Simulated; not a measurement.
# O3Tb2, PBE: a self-consistent calculation at fixed positions

Program: an electronic-structure code (development build), plane waves with its own PAW datasets. The cell is a known structure type with other elements put in, then strained and with its atoms displaced. It was generated, and needn't be a real material.

## Input

Lengths are in Å, energies in eV and positions fractional. Keys for the starting density, mixing and convergence are left out.

```yaml
crystal:
  lattice:
    - [3.978862, 0.140851, 0.055809]
    - [-1.867451, 3.444188, 0.026963]
    - [0.086577, 0.098284, 6.160453]
  atoms:
    - { symbol: O, position: [0.24096, 0.629517, 0.622912] }
    - { symbol: O, position: [0.633671, 0.276494, 0.397163] }
    - { symbol: O, position: [0.96274, 0.986302, 0.994714] }
    - { symbol: Tb, position: [0.338249, 0.713044, 0.197941] }
    - { symbol: Tb, position: [0.608002, 0.308379, 0.740577] }
kpoints:
  mp_grid: { grid: [5, 5, 3], shift: [0.0, 0.5, 0.5] }
magnetization:
  spin_polarized: false
scf:
  occupations: { method: fermi_dirac }
  lower_state_search: "off"
hamiltonian:
  pseudopotentials: { kind: paw }
  xc: pbe
basis:
  ecutwfc: 420
```

## Result

- Free energy: -21585.6085 eV per cell, -4317.1217 eV per atom (its zero depends on the PAW datasets)
- Energy extrapolated to zero smearing: -21584.8192 eV per cell
- Valence electrons: 56
- k-points at the start of the run: 38
- Spin: not polarised

Electrons near each atom are the smooth valence density's integral over a sphere (radii in Å: O 0.95, Tb 1.40). The spheres may overlap, only waves up to 11 Å⁻¹ are summed, and the values aren't ionic charges.

| Atom | Electrons |
|---|---|
| O 1 | 5.54 |
| O 2 | 5.58 |
| O 3 | 5.52 |
| Tb 4 | 16.67 |
| Tb 5 | 16.83 |

Long-wave Fourier components of the smooth valence density, as the integral over the cell of the density times exp(-iG·r), in electrons:

| h k l | d, Å | Re | Im |
|---|---|---|---|
| 0 0 1 | 6.157 | 1.27 | 1.60 |
| 1 0 0 | 3.563 | -15.2 | -3.03 |
| 0 1 0 | 3.507 | -6.86 | -0.36 |
| 1 -1 0 | 3.357 | -14.7 | -3.00 |
| 1 0 1 | 3.137 | -6.44 | -3.18 |
| 0 1 1 | 3.087 | 23.8 | 2.73 |
| 0 0 2 | 3.078 | -15.2 | -8.46 |
| 1 0 -1 | 3.033 | 16.8 | -0.93 |
| 0 1 -1 | 3.009 | -9.80 | 9.14 |
| 1 -1 1 | 2.957 | 21.2 | 8.25 |
| 1 -1 -1 | 2.937 | -7.71 | 1.05 |
| 1 0 2 | 2.376 | 3.55 | 3.55 |
| 0 1 2 | 2.349 | 19.2 | 4.71 |
| 1 0 -2 | 2.286 | 23.8 | 0.49 |

This state isn't known to be the ground state. Spin polarisation was switched off, and a magnetic state may lie much lower.
